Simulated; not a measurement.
# S6NaTl2IrSe, r2SCAN: a self-consistent calculation at fixed positions

Program: an electronic-structure code (development build), plane waves with its own PAW datasets. The cell is a crystal's, with a point defect. It was generated, and needn't be a real material.

## Input

Lengths are in Å, energies in eV and positions fractional. Keys for the starting density, mixing and convergence are left out.

```yaml
crystal:
  lattice:
    - [-0.025593, 5.145986, 4.944899]
    - [5.053718, -0.042851, 4.962157]
    - [5.087305, 5.196831, -0.076438]
  atoms:
    - { symbol: S, position: [0.798941, 0.24227, 0.216587] }
    - { symbol: S, position: [0.247092, 0.766495, 0.236607] }
    - { symbol: S, position: [0.216747, 0.751283, 0.789367] }
    - { symbol: S, position: [0.747792, 0.232714, 0.795991] }
    - { symbol: S, position: [0.216929, 0.227344, 0.789552] }
    - { symbol: S, position: [0.76354, 0.767505, 0.236898] }
    - { symbol: Na, position: [0.49033, 0.513705, 0.49677] }
    - { symbol: Tl, position: [0.257578, 0.247953, 0.254628] }
    - { symbol: Tl, position: [0.745969, 0.75225, 0.769463] }
    - { symbol: Ir, position: [0.99483, 0.991789, 0.015516] }
    - { symbol: Se, position: [0.135451, 0.470293, 0.518323] }
kpoints:
  mp_grid: { grid: [3, 3, 3], shift: [0.0, 0.0, 0.5] }
magnetization:
  spin_polarized: false
scf:
  occupations: { method: fermi_dirac }
  lower_state_search: "off"
hamiltonian:
  pseudopotentials: { kind: paw }
  xc: r2scan
basis:
  ecutwfc: 500
```

## Result

- Free energy: -47266.4785 eV per cell, -4296.9526 eV per atom (its zero depends on the PAW datasets)
- Energy extrapolated to zero smearing: -47266.2981 eV per cell
- Valence electrons: 104
- k-points at the start of the run: 14
- Spin: not polarised

Electrons near each atom are the smooth valence density's integral over a sphere (radii in Å: S 1.32, Na 1.40, Tl 1.40, Ir 1.40, Se 1.40). The spheres may overlap, only waves up to 11 Å⁻¹ are summed, and the values aren't ionic charges.

| Atom | Electrons |
|---|---|
| S 1 | 5.22 |
| S 2 | 5.32 |
| S 3 | 5.19 |
| S 4 | 5.15 |
| S 5 | 5.65 |
| S 6 | 5.26 |
| Na 7 | 8.44 |
| Tl 8 | 11.16 |
| Tl 9 | 11.11 |
| Ir 10 | 16.21 |
| Se 11 | 15.49 |

Long-wave Fourier components of the smooth valence density, as its integral over the cell times exp(-iG·r), in electrons:

| h k l | d, Å | Re | Im |
|---|---|---|---|
| 0 0 1 | 5.937 | -1.05 | -0.38 |
| 0 1 0 | 5.883 | -4.62 | -1.11 |
| 1 0 0 | 5.859 | 18.9 | -10.4 |
| 1 1 1 | 5.818 | 17.7 | -9.84 |
| 1 0 1 | 5.192 | 2.90 | 12.7 |
| 0 1 1 | 5.083 | 24.1 | -0.17 |
| 1 1 0 | 4.991 | -0.16 | 8.80 |
| 1 1 2 | 3.635 | 20.8 | 6.65 |
| 0 1 -1 | 3.632 | 39.9 | 4.67 |
| 1 -1 0 | 3.630 | 22.2 | 11.7 |
| 1 0 -1 | 3.582 | 19.9 | 10.9 |
| 2 1 1 | 3.566 | 27.2 | -13.3 |
| 1 2 1 | 3.541 | 17.9 | 4.62 |
| 1 0 2 | 3.134 | 8.03 | -11.8 |

This state isn't known to be the ground state.
